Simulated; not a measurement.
# N2Ti2I2H, PBE: a self-consistent calculation at fixed positions

Program: an electronic-structure code (development build), plane waves with its own PAW datasets. The cell is a crystal's, with a point defect. It was generated, and needn't be a real material.

## Input

Lengths are in Å, energies in eV and positions fractional. Keys for the starting density, mixing and convergence are left out.

```yaml
crystal:
  lattice:
    - [3.927231, 0.012785, 0.042729]
    - [0.011403, 3.418131, -0.062898]
    - [0.097092, -0.160243, 8.845554]
  atoms:
    - { symbol: "N", position: [0.008459, 0.992901, 0.96779] }
    - { symbol: "N", position: [0.491238, 0.498093, 0.03789] }
    - { symbol: Ti, position: [0.020468, 0.490589, 0.078209], spin: 1.0 }
    - { symbol: Ti, position: [0.526282, 0.998887, 0.914954], spin: -1.0 }
    - { symbol: I, position: [0.005935, 0.995465, 0.324116] }
    - { symbol: I, position: [0.49967, 0.489133, 0.702745] }
    - { symbol: H, position: [0.025128, 0.042953, 0.682425] }
kpoints:
  mp_grid: { grid: [5, 5, 2], shift: [0.0, 0.5, 0.0] }
magnetization:
  spin_polarized: true
scf:
  occupations: { method: gaussian, width: 0.029 }
hamiltonian:
  pseudopotentials: { kind: paw }
  xc: pbe
basis:
  ecutwfc: 420
```

## Result

- Free energy: -20812.7364 eV per cell, -2973.2481 eV per atom (its zero depends on the PAW datasets)
- Energy extrapolated to zero smearing: -20812.7362 eV per cell
- Valence electrons: 69
- k-points at the start of the run: 26
- Spin: collinear
- Total spin moment of the cell: about -0.2 μB

Electrons near each atom are the smooth valence density's integral over a sphere (radii in Å: N 1.02, Ti 1.40, I 1.40, H 0.66). The spheres may overlap, only waves up to 11 Å⁻¹ are summed, and the values aren't ionic charges. The spin moments are the program's own, from other spheres that don't overlap.

| Atom | Electrons | Spin moment, μB |
|---|---|---|
| N 1 | 5.05 | -0.01 |
| N 2 | 5.02 | 0.00 |
| Ti 3 | 11.79 | 0.00 |
| Ti 4 | 11.76 | -0.01 |
| I 5 | 15.17 | 0.00 |
| I 6 | 15.23 | -0.01 |
| H 7 | 0.50 | -0.13 |

Long-wave Fourier components of the smooth valence density, as the integral over the cell of the density times exp(-iG·r), in electrons:

| h k l | d, Å | Re | Im |
|---|---|---|---|
| 0 0 1 | 8.839 | 16.6 | 2.04 |
| 0 0 2 | 4.420 | -1.98 | 2.78 |
| 1 0 0 | 3.926 | 0.82 | -0.74 |
| 1 0 1 | 3.618 | -3.36 | -27.1 |
| 1 0 -1 | 3.559 | -0.42 | 26.9 |
| 0 1 0 | 3.416 | 0.81 | -0.91 |
| 0 1 -1 | 3.227 | -2.93 | 10.1 |
| 0 1 1 | 3.148 | -1.21 | -10.0 |
| 1 0 2 | 2.968 | 0.95 | 3.88 |
| 0 0 3 | 2.946 | 24.0 | -4.95 |
| 1 0 -2 | 2.904 | 4.11 | -3.73 |
| 0 1 -2 | 2.752 | 2.48 | -26.2 |
| 0 1 2 | 2.656 | 0.21 | 26.0 |
| 1 1 0 | 2.587 | 11.5 | 1.97 |

This state isn't known to be the ground state.
